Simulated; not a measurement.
# V2O6Ti, r2SCAN: a self-consistent calculation at fixed positions

Program: an electronic-structure code (development build), plane waves with its own PAW datasets. The cell is a known structure type with other elements put in, at an estimated volume. It was generated, and needn't be a real material.

## Input

Lengths are in Å, energies in eV and positions fractional. Keys for the starting density, mixing and convergence are left out.

```yaml
crystal:
  lattice:
    - [0.0, 3.53272575, 0.0]
    - [4.68020545, -1.76636288, 0.0]
    - [2.51830292, 0.0, -6.30579433]
  atoms:
    - { symbol: V, position: [0.80514, 0.61028, 0.6564] }
    - { symbol: V, position: [0.19486, 0.38972, 0.3436] }
    - { symbol: O, position: [0.9607, 0.9214, 0.7236] }
    - { symbol: O, position: [0.0393, 0.0786, 0.2764] }
    - { symbol: Ti, position: [0.0, 0.0, 0.0] }
    - { symbol: O, position: [0.693, 0.386, 0.4348] }
    - { symbol: O, position: [0.307, 0.614, 0.5652] }
    - { symbol: O, position: [0.6517, 0.3034, 0.8867] }
    - { symbol: O, position: [0.3483, 0.6966, 0.1133] }
kpoints:
  mp_grid: { grid: [6, 4, 3], shift: [0.5, 0.5, 0.0] }
magnetization:
  spin_polarized: false
scf:
  occupations: { method: fermi_dirac, width: 0.0236 }
  lower_state_search: "off"
hamiltonian:
  pseudopotentials: { kind: paw }
  xc: r2scan
basis:
  ecutwfc: 500
```

## Result

- Free energy: -11757.6511 eV per cell, -1306.4057 eV per atom (its zero depends on the PAW datasets)
- Energy extrapolated to zero smearing: -11757.6418 eV per cell
- Valence electrons: 74
- k-points at the start of the run: 36
- Spin: not polarised

Electrons near each atom are the smooth valence density's integral over a sphere (radii in Å: V 1.40, O 0.95, Ti 1.40). The spheres may overlap, only waves up to 11 Å⁻¹ are summed, and the values aren't ionic charges.

| Atom | Electrons |
|---|---|
| V 1 | 14.23 |
| V 2 | 14.23 |
| O 3 | 5.77 |
| O 4 | 5.77 |
| Ti 5 | 10.82 |
| O 6 | 5.78 |
| O 7 | 5.78 |
| O 8 | 5.78 |
| O 9 | 5.78 |

Long-wave Fourier components of the smooth valence density, as its integral over the cell times exp(-iG·r), in electrons:

| h k l | d, Å | Re | Im |
|---|---|---|---|
| 0 0 1 | 6.306 | -6.03 | 0.00 |
| 0 1 1 | 4.427 | 8.80 | 0.00 |
| 0 1 0 | 4.346 | -8.54 | 0.00 |
| 1 0 0 | 3.273 | 13.7 | 0.00 |
| 1 -1 0 | 3.273 | 13.7 | 0.00 |
| 0 1 2 | 3.172 | 23.9 | 0.00 |
| 0 0 2 | 3.153 | -0.26 | 0.00 |
| 1 0 1 | 3.086 | -15.0 | 0.00 |
| 1 -1 -1 | 3.086 | -15.0 | 0.00 |
| 0 1 -1 | 3.084 | 27.0 | 0.00 |
| 1 0 -1 | 2.752 | 17.0 | 0.00 |
| 1 -1 1 | 2.752 | 17.0 | 0.00 |
| 1 0 2 | 2.448 | -4.12 | 0.00 |
| 1 -1 -2 | 2.448 | -4.12 | 0.00 |

This state isn't known to be the ground state.
